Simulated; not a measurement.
# K2Au8Sn4, PBE: a self-consistent calculation at fixed positions

Program: an electronic-structure code (development build), plane waves with its own PAW datasets. The cell is a slab in vacuum. It was generated, and needn't be a real material.

## Input

Lengths are in Å, energies in eV and positions fractional. Keys for the starting density, mixing and convergence are left out.

```yaml
crystal:
  lattice:
    - [7.60315, 0.0, 0.0]
    - [2.387778, 7.198522, 0.0]
    - [0.0, 0.0, 13.394132]
  atoms:
    - { symbol: K, position: [0.45993, 0.409684, 0.052381] }
    - { symbol: K, position: [0.13153, 0.191212, 0.295242] }
    - { symbol: Au, position: [0.214159, 0.814029, 0.116935] }
    - { symbol: Au, position: [0.761449, 0.180669, 0.202626] }
    - { symbol: Au, position: [0.200972, 0.568636, 0.445523] }
    - { symbol: Au, position: [0.91787, 0.660719, 0.037428] }
    - { symbol: Au, position: [0.755783, 0.529006, 0.183107] }
    - { symbol: Au, position: [0.417636, 0.698701, 0.27017] }
    - { symbol: Au, position: [0.596041, 0.965908, 0.358508] }
    - { symbol: Au, position: [0.801546, 0.630099, 0.413628] }
    - { symbol: Sn, position: [0.540816, 0.889704, 0.10646] }
    - { symbol: Sn, position: [0.613692, 0.351061, 0.344783] }
    - { symbol: Sn, position: [0.03809, 0.707981, 0.271476] }
    - { symbol: Sn, position: [0.009625, 0.266391, 0.033997] }
kpoints:
  mp_grid: { grid: [3, 3, 1], shift: [0.5, 0.0, 0.0] }
magnetization:
  spin_polarized: false
scf:
  occupations: { method: fermi_dirac }
  lower_state_search: "off"
hamiltonian:
  pseudopotentials: { kind: paw }
  xc: pbe
basis:
  ecutwfc: 420
```

## Result

- Free energy: -132363.7364 eV per cell, -9454.5526 eV per atom (its zero depends on the PAW datasets)
- Energy extrapolated to zero smearing: -132363.6140 eV per cell
- Valence electrons: 226
- k-points at the start of the run: 5
- Spin: not polarised

Electrons near each atom are the smooth valence density's integral over a sphere (radii in Å: K 1.40, Au 1.40, Sn 1.40). The spheres may overlap, only waves up to 11 Å⁻¹ are summed, and the values aren't ionic charges.

| Atom | Electrons |
|---|---|
| K 1 | 7.85 |
| K 2 | 7.84 |
| Au 3 | 17.89 |
| Au 4 | 17.96 |
| Au 5 | 17.70 |
| Au 6 | 17.75 |
| Au 7 | 17.93 |
| Au 8 | 17.90 |
| Au 9 | 17.72 |
| Au 10 | 17.74 |
| Sn 11 | 12.10 |
| Sn 12 | 12.32 |
| Sn 13 | 12.17 |
| Sn 14 | 12.03 |

Long-wave Fourier components of the smooth valence density, as its integral over the cell times exp(-iG·r), in electrons:

| h k l | d, Å | Re | Im |
|---|---|---|---|
| 0 0 1 | 13.394 | 17.5 | -147 |
| 1 0 0 | 7.216 | 3.15 | 27.5 |
| 0 1 0 | 7.199 | -34.4 | 44.4 |
| 0 0 2 | 6.697 | -10.2 | -3.21 |
| 1 0 1 | 6.353 | 40.9 | 13.0 |
| 1 0 -1 | 6.353 | -7.13 | -9.81 |
| 0 1 1 | 6.341 | 36.8 | 9.74 |
| 0 1 -1 | 6.341 | -17.1 | -15.5 |
| 1 1 0 | 6.157 | -2.13 | -4.10 |
| 1 1 1 | 5.594 | -0.53 | -35.6 |
| 1 1 -1 | 5.594 | 18.7 | -9.79 |
| 1 0 2 | 4.909 | 20.7 | -26.1 |
| 1 0 -2 | 4.909 | 27.9 | -2.47 |
| 0 1 2 | 4.903 | -14.9 | -3.25 |

This state isn't known to be the ground state.
